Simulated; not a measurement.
# Ta2O7SrLi2, a composed functional: a self-consistent calculation at fixed positions

Program: an electronic-structure code (development build), plane waves with its own PAW datasets. The cell is strained, with displaced atoms. It was generated, and needn't be a real material.

## Input

Lengths are in Å, energies in eV and positions fractional. Keys for the starting density, mixing and convergence are left out.

```yaml
crystal:
  lattice:
    - [0.100996, 3.993003, -0.09043]
    - [4.154223, 0.100996, -0.109259]
    - [2.379327, 2.255337, -8.983053]
  atoms:
    - { symbol: Ta, position: [0.382408, 0.381153, 0.228269] }
    - { symbol: Ta, position: [0.619355, 0.620589, 0.76994] }
    - { symbol: O, position: [0.273479, 0.289853, 0.436489] }
    - { symbol: O, position: [0.712082, 0.717397, 0.563489] }
    - { symbol: O, position: [0.596534, 0.099774, 0.798208] }
    - { symbol: O, position: [0.105393, 0.604759, 0.796641] }
    - { symbol: O, position: [0.389602, 0.891817, 0.206062] }
    - { symbol: O, position: [0.900654, 0.391517, 0.203565] }
    - { symbol: Sr, position: [0.006028, 0.002765, 0.998894] }
    - { symbol: O, position: [0.496798, 0.495956, 0.001568] }
    - { symbol: Li, position: [0.749073, 0.254759, 0.497675] }
    - { symbol: Li, position: [0.253233, 0.74982, 0.504223] }
kpoints:
  mp_grid: { grid: [5, 5, 2], shift: [0.0, 0.5, 0.0] }
magnetization:
  spin_polarized: false
scf:
  occupations: { method: fermi_dirac }
  lower_state_search: "off"
hamiltonian:
  pseudopotentials: { kind: paw }
  xc: { exchange: r2scan, correlation: pbe }
basis:
  ecutwfc: 500
```

## Result

- Free energy: -27847.5054 eV per cell, -2320.6254 eV per atom (its zero depends on the PAW datasets)
- Energy extrapolated to zero smearing: -27847.5054 eV per cell
- Valence electrons: 84
- k-points at the start of the run: 26
- Spin: not polarised

Electrons near each atom are the smooth valence density's integral over a sphere (radii in Å: Ta 1.40, O 0.95, Sr 1.40, Li 1.40). The spheres may overlap, only waves up to 11 Å⁻¹ are summed, and the values aren't ionic charges.

| Atom | Electrons |
|---|---|
| Ta 1 | 11.76 |
| Ta 2 | 11.75 |
| O 3 | 5.82 |
| O 4 | 5.83 |
| O 5 | 5.77 |
| O 6 | 5.82 |
| O 7 | 5.77 |
| O 8 | 5.83 |
| Sr 9 | 8.03 |
| O 10 | 5.84 |
| Li 11 | 3.02 |
| Li 12 | 3.01 |

Long-wave Fourier components of the smooth valence density, as its integral over the cell times exp(-iG·r), in electrons:

| h k l | d, Å | Re | Im |
|---|---|---|---|
| 0 0 1 | 8.867 | 8.24 | -0.02 |
| 0 0 2 | 4.434 | -11.1 | 0.00 |
| 0 1 1 | 4.085 | -13.9 | -0.08 |
| 0 1 0 | 3.990 | -13.5 | 0.00 |
| 1 0 1 | 3.927 | -13.7 | -0.76 |
| 1 0 0 | 3.853 | -13.1 | -0.89 |
| 0 1 2 | 3.482 | 13.5 | -0.11 |
| 1 0 2 | 3.375 | 13.4 | 0.30 |
| 0 1 -1 | 3.313 | 14.5 | -0.61 |
| 1 0 -1 | 3.240 | 13.6 | 0.06 |
| 0 0 3 | 2.956 | -16.4 | 0.23 |
| 1 1 1 | 2.945 | 8.92 | -0.26 |
| 1 1 2 | 2.855 | 0.83 | -0.47 |
| 1 -1 0 | 2.807 | 8.26 | 0.59 |

This state isn't known to be the ground state.
